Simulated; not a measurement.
# Cr2Fe2O6, a composed functional: a self-consistent calculation at fixed positions

Program: an electronic-structure code (development build), plane waves with its own PAW datasets. The cell matches entry 2107479 of the Crystallography Open Database, at 1.027 times its volume per atom.

## Input

Lengths are in Å, energies in eV and positions fractional. Keys for the starting density, mixing and convergence are left out.

```yaml
crystal:
  lattice:
    - [2.56092, 4.435642, 0.0]
    - [-2.56092, 4.435642, 0.0]
    - [-2.56092, 1.478544, 4.695134]
  atoms:
    - { symbol: Cr, position: [0.35412, 0.29176, 0.06236] }
    - { symbol: Cr, position: [0.64588, 0.70824, 0.93764] }
    - { symbol: Fe, position: [0.14523, 0.70954, 0.43569] }
    - { symbol: Fe, position: [0.85477, 0.29046, 0.56431] }
    - { symbol: O, position: [0.55162, 0.17986, 0.75906] }
    - { symbol: O, position: [0.26852, 0.79256, 0.75906] }
    - { symbol: O, position: [0.93892, 0.50946, 0.75906] }
    - { symbol: O, position: [0.44838, 0.82014, 0.24094] }
    - { symbol: O, position: [0.73148, 0.20744, 0.24094] }
    - { symbol: O, position: [0.06108, 0.49054, 0.24094] }
kpoints:
  mp_grid: { grid: [4, 5, 4], shift: [0.5, 0.5, 0.0] }
magnetization:
  spin_polarized: false
scf:
  occupations: { method: gaussian, width: 0.0194 }
  lower_state_search: "off"
hamiltonian:
  pseudopotentials: { kind: paw }
  xc: { exchange: r2scan, correlation: pbe }
basis:
  ecutwfc: 500
```

## Result

- Free energy: -19143.6343 eV per cell, -1914.3634 eV per atom (its zero depends on the PAW datasets)
- Energy extrapolated to zero smearing: -19143.6323 eV per cell
- Valence electrons: 96
- k-points at the start of the run: 40
- Spin: not polarised

Electrons near each atom are the smooth valence density's integral over a sphere (radii in Å: Cr 1.40, Fe 1.40, O 0.95). The spheres may overlap, only waves up to 11 Å⁻¹ are summed, and the values aren't ionic charges.

| Atom | Electrons |
|---|---|
| Cr 1 | 13.91 |
| Cr 2 | 13.91 |
| Fe 3 | 15.55 |
| Fe 4 | 15.55 |
| O 5 | 5.69 |
| O 6 | 5.69 |
| O 7 | 5.69 |
| O 8 | 5.69 |
| O 9 | 5.69 |
| O 10 | 5.69 |

Long-wave Fourier components of the smooth valence density, as the integral over the cell of the density times exp(-iG·r), in electrons:

| h k l | d, Å | Re | Im |
|---|---|---|---|
| 0 0 1 | 4.695 | -2.01 | 0.00 |
| 0 1 1 | 4.231 | 1.31 | 0.00 |
| 1 1 0 | 4.231 | 1.32 | 0.00 |
| 1 0 0 | 4.231 | 1.32 | 0.00 |
| 0 1 0 | 3.753 | -14.7 | 0.00 |
| 1 1 1 | 3.753 | -14.7 | 0.00 |
| 1 0 -1 | 3.753 | -14.7 | 0.00 |
| 1 1 -1 | 2.758 | -31.5 | 0.00 |
| 0 1 2 | 2.758 | -31.5 | 0.00 |
| 1 0 1 | 2.758 | -31.5 | 0.00 |
| 1 2 1 | 2.561 | 25.6 | 0.00 |
| 1 -1 -1 | 2.561 | 25.6 | 0.00 |
| 2 1 0 | 2.561 | 25.6 | 0.00 |
| 0 1 -1 | 2.378 | -0.15 | 0.00 |

This state isn't known to be the ground state. Spin polarisation was switched off, and a magnetic state may lie much lower.
